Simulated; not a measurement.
# N4Zn4O2, LDA: a self-consistent calculation at fixed positions

Program: an electronic-structure code (development build), plane waves with its own PAW datasets. The cell is a known structure type with other elements put in, at an estimated volume, with no exact symmetry. It was generated, and needn't be a real material.

## Input

Lengths are in Å, energies in eV and positions fractional. Keys for the starting density, mixing and convergence are left out.

```yaml
crystal:
  lattice:
    - [-2.72972027, 2.73085988, 3.37552885]
    - [2.76073769, -2.80712248, 3.46225325]
    - [2.75890678, 2.83630899, -3.43717886]
  atoms:
    - { symbol: "N", position: [0.339926, 0.835448, 0.163487] }
    - { symbol: "N", position: [0.894598, 0.708192, 0.551493] }
    - { symbol: "N", position: [0.680227, 0.144631, 0.843491] }
    - { symbol: "N", position: [0.156364, 0.350086, 0.507639] }
    - { symbol: Zn, position: [0.900104, 0.398044, 0.273944] }
    - { symbol: Zn, position: [0.407939, 0.136694, 0.504883] }
    - { symbol: Zn, position: [0.14941, 0.656841, 0.783755] }
    - { symbol: Zn, position: [0.614995, 0.868149, 0.492875] }
    - { symbol: O, position: [0.244962, 0.250994, 0.993351] }
    - { symbol: O, position: [0.757711, 0.763572, 0.000461] }
kpoints:
  mp_grid: { grid: [4, 4, 5], shift: [0.0, 0.0, 0.0] }
magnetization:
  spin_polarized: false
scf:
  occupations: { method: methfessel_paxton, width: 0.2768 }
  lower_state_search: "off"
hamiltonian:
  pseudopotentials: { kind: paw }
  xc: lda
basis:
  ecutwfc: 420
```

## Result

- Free energy: -15560.0281 eV per cell, -1556.0028 eV per atom (its zero depends on the PAW datasets)
- Energy extrapolated to zero smearing: -15560.0240 eV per cell
- Valence electrons: 80
- k-points at the start of the run: 42
- Spin: not polarised

Electrons near each atom are the smooth valence density's integral over a sphere (radii in Å: N 1.02, Zn 1.40, O 0.95). The spheres may overlap, only waves up to 11 Å⁻¹ are summed, and the values aren't ionic charges.

| Atom | Electrons |
|---|---|
| N 1 | 5.63 |
| N 2 | 5.45 |
| N 3 | 5.24 |
| N 4 | 5.40 |
| Zn 5 | 14.46 |
| Zn 6 | 13.84 |
| Zn 7 | 15.18 |
| Zn 8 | 14.37 |
| O 9 | 5.24 |
| O 10 | 5.24 |

Long-wave Fourier components of the smooth valence density, as its integral over the cell times exp(-iG·r), in electrons:

| h k l | d, Å | Re | Im |
|---|---|---|---|
| 0 1 -1 | 4.364 | 1.70 | 0.19 |
| 0 1 0 | 4.314 | 1.38 | 3.04 |
| 1 0 -1 | 4.275 | 1.13 | -1.82 |
| 1 0 0 | 4.270 | 0.18 | -1.70 |
| 0 0 1 | 3.940 | -11.7 | 1.30 |
| 1 -1 0 | 3.898 | -15.1 | 1.21 |
| 1 1 -1 | 3.418 | 40.4 | -4.55 |
| 1 -1 1 | 2.783 | 4.69 | 1.24 |
| 1 -1 -1 | 2.760 | 2.00 | -0.48 |
| 0 2 -1 | 2.599 | -24.5 | 1.94 |
| 1 1 -2 | 2.594 | -24.7 | 2.33 |
| 1 1 0 | 2.570 | -25.0 | 3.45 |
| 2 0 -1 | 2.542 | -30.7 | 3.18 |
| 0 1 -2 | 2.356 | 11.8 | 0.50 |

This state isn't known to be the ground state.
